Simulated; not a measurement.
# Ga3Tb, a composed functional: a self-consistent calculation at fixed positions

Program: an electronic-structure code (development build), plane waves with its own PAW datasets. The cell matches entry 1523405 of the Crystallography Open Database, at 1.008 times its volume per atom.

## Input

Lengths are in Å, energies in eV and positions fractional. Keys for the starting density, mixing and convergence are left out.

```yaml
crystal:
  lattice:
    - [4.297011, 0.0, 0.0]
    - [0.0, 4.297011, 0.0]
    - [0.0, 0.0, 4.297011]
  atoms:
    - { symbol: Ga, position: [0.0, 0.5, 0.5] }
    - { symbol: Ga, position: [0.5, 0.0, 0.5] }
    - { symbol: Ga, position: [0.5, 0.5, 0.0] }
    - { symbol: Tb, position: [0.0, 0.0, 0.0] }
kpoints:
  mp_grid: { grid: [4, 4, 4], shift: [0.0, 0.0, 0.0] }
magnetization:
  spin_polarized: false
scf:
  occupations: { method: fermi_dirac }
hamiltonian:
  pseudopotentials: { kind: paw }
  xc: { exchange: r2scan, correlation: pbe }
basis:
  ecutwfc: 500
```

## Result

- Free energy: -21321.0978 eV per cell, -5330.2744 eV per atom (its zero depends on the PAW datasets)
- Energy extrapolated to zero smearing: -21321.0406 eV per cell
- Valence electrons: 58
- k-points at the start of the run: 36 (the crystal's symmetry wasn't imposed)
- Spin: not polarised

Electrons near each atom are the smooth valence density's integral over a sphere (radii in Å: Ga 1.40, Tb 1.40). The spheres may overlap, only waves up to 11 Å⁻¹ are summed, and the values aren't ionic charges.

| Atom | Electrons |
|---|---|
| Ga 1 | 11.98 |
| Ga 2 | 11.98 |
| Ga 3 | 11.98 |
| Tb 4 | 16.90 |

Long-wave Fourier components of the smooth valence density, as its integral over the cell times exp(-iG·r), in electrons:

| h k l | d, Å | Re | Im |
|---|---|---|---|
| 0 0 1 | 4.297 | 3.81 | 0.00 |
| 0 1 0 | 4.297 | 3.81 | 0.00 |
| 1 0 0 | 4.297 | 3.81 | 0.00 |
| 0 1 1 | 3.038 | 2.44 | 0.00 |
| 0 1 -1 | 3.038 | 2.44 | 0.00 |
| 1 0 1 | 3.038 | 2.44 | 0.00 |
| 1 0 -1 | 3.038 | 2.44 | 0.00 |
| 1 1 0 | 3.038 | 2.44 | 0.00 |
| 1 -1 0 | 3.038 | 2.44 | 0.00 |
| 1 1 1 | 2.481 | 34.0 | 0.00 |
| 1 1 -1 | 2.481 | 34.0 | 0.00 |
| 1 -1 1 | 2.481 | 34.0 | 0.00 |
| 1 -1 -1 | 2.481 | 34.0 | 0.00 |
| 0 0 2 | 2.148 | 30.2 | 0.00 |

This state isn't known to be the ground state.
